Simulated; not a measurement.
# Cd4Zn4Sb4, a composed functional: a self-consistent calculation at fixed positions

Program: an electronic-structure code (development build), plane waves with its own PAW datasets. The cell is a known structure type with other elements put in, at an estimated volume. It was generated, and needn't be a real material.

## Input

Lengths are in Å, energies in eV and positions fractional. Keys for the starting density, mixing and convergence are left out.

```yaml
crystal:
  lattice:
    - [7.668571, 0.0, 0.0]
    - [0.0, 4.581261, 0.0]
    - [0.0, 0.0, 7.984617]
  atoms:
    - { symbol: Cd, position: [0.8427, 0.75, 0.4136] }
    - { symbol: Cd, position: [0.6573, 0.25, 0.9136] }
    - { symbol: Cd, position: [0.3427, 0.75, 0.0864] }
    - { symbol: Cd, position: [0.1573, 0.25, 0.5864] }
    - { symbol: Zn, position: [0.4952, 0.75, 0.6724] }
    - { symbol: Zn, position: [0.0048, 0.25, 0.1724] }
    - { symbol: Zn, position: [0.9952, 0.75, 0.8276] }
    - { symbol: Zn, position: [0.5048, 0.25, 0.3276] }
    - { symbol: Sb, position: [0.6963, 0.75, 0.0987] }
    - { symbol: Sb, position: [0.8037, 0.25, 0.5987] }
    - { symbol: Sb, position: [0.1963, 0.75, 0.4013] }
    - { symbol: Sb, position: [0.3037, 0.25, 0.9013] }
kpoints:
  mp_grid: { grid: [3, 4, 3], shift: [0.0, 0.0, 0.0] }
magnetization:
  spin_polarized: false
scf:
  occupations: { method: fermi_dirac, width: 0.0876 }
  lower_state_search: "off"
hamiltonian:
  pseudopotentials: { kind: paw }
  xc: { exchange: { rpbe: 0.18, b88: 0.82 }, correlation: pbesol }
basis:
  ecutwfc: 420
```

## Result

- Free energy: -72501.2930 eV per cell, -6041.7744 eV per atom (its zero depends on the PAW datasets)
- Energy extrapolated to zero smearing: -72501.1983 eV per cell
- Valence electrons: 188
- k-points at the start of the run: 12
- Spin: not polarised

Electrons near each atom are the smooth valence density's integral over a sphere (radii in Å: Cd 1.40, Zn 1.40, Sb 1.40). The spheres may overlap, only waves up to 11 Å⁻¹ are summed, and the values aren't ionic charges.

| Atom | Electrons |
|---|---|
| Cd 1 | 18.91 |
| Cd 2 | 18.91 |
| Cd 3 | 18.91 |
| Cd 4 | 18.91 |
| Zn 5 | 10.92 |
| Zn 6 | 10.92 |
| Zn 7 | 10.92 |
| Zn 8 | 10.92 |
| Sb 9 | 13.23 |
| Sb 10 | 13.23 |
| Sb 11 | 13.23 |
| Sb 12 | 13.23 |

Long-wave Fourier components of the smooth valence density, as its integral over the cell times exp(-iG·r), in electrons:

| h k l | d, Å | Re | Im |
|---|---|---|---|
| 1 0 1 | 5.531 | -26.6 | 0.00 |
| 1 0 -1 | 5.531 | -26.6 | 0.00 |
| 0 0 2 | 3.992 | 21.8 | 0.00 |
| 0 1 1 | 3.974 | 23.7 | 0.00 |
| 0 1 -1 | 3.974 | -23.7 | 0.00 |
| 2 0 0 | 3.834 | -19.7 | 0.00 |
| 1 0 2 | 3.541 | -8.81 | 0.00 |
| 1 0 -2 | 3.541 | 8.81 | 0.00 |
| 1 1 1 | 3.528 | 11.0 | 0.00 |
| 1 1 -1 | 3.528 | 11.0 | 0.00 |
| 1 -1 1 | 3.528 | -11.0 | 0.00 |
| 1 -1 -1 | 3.528 | -11.0 | 0.00 |
| 2 0 1 | 3.456 | 11.5 | 0.00 |
| 2 0 -1 | 3.456 | -11.5 | 0.00 |

This state isn't known to be the ground state.
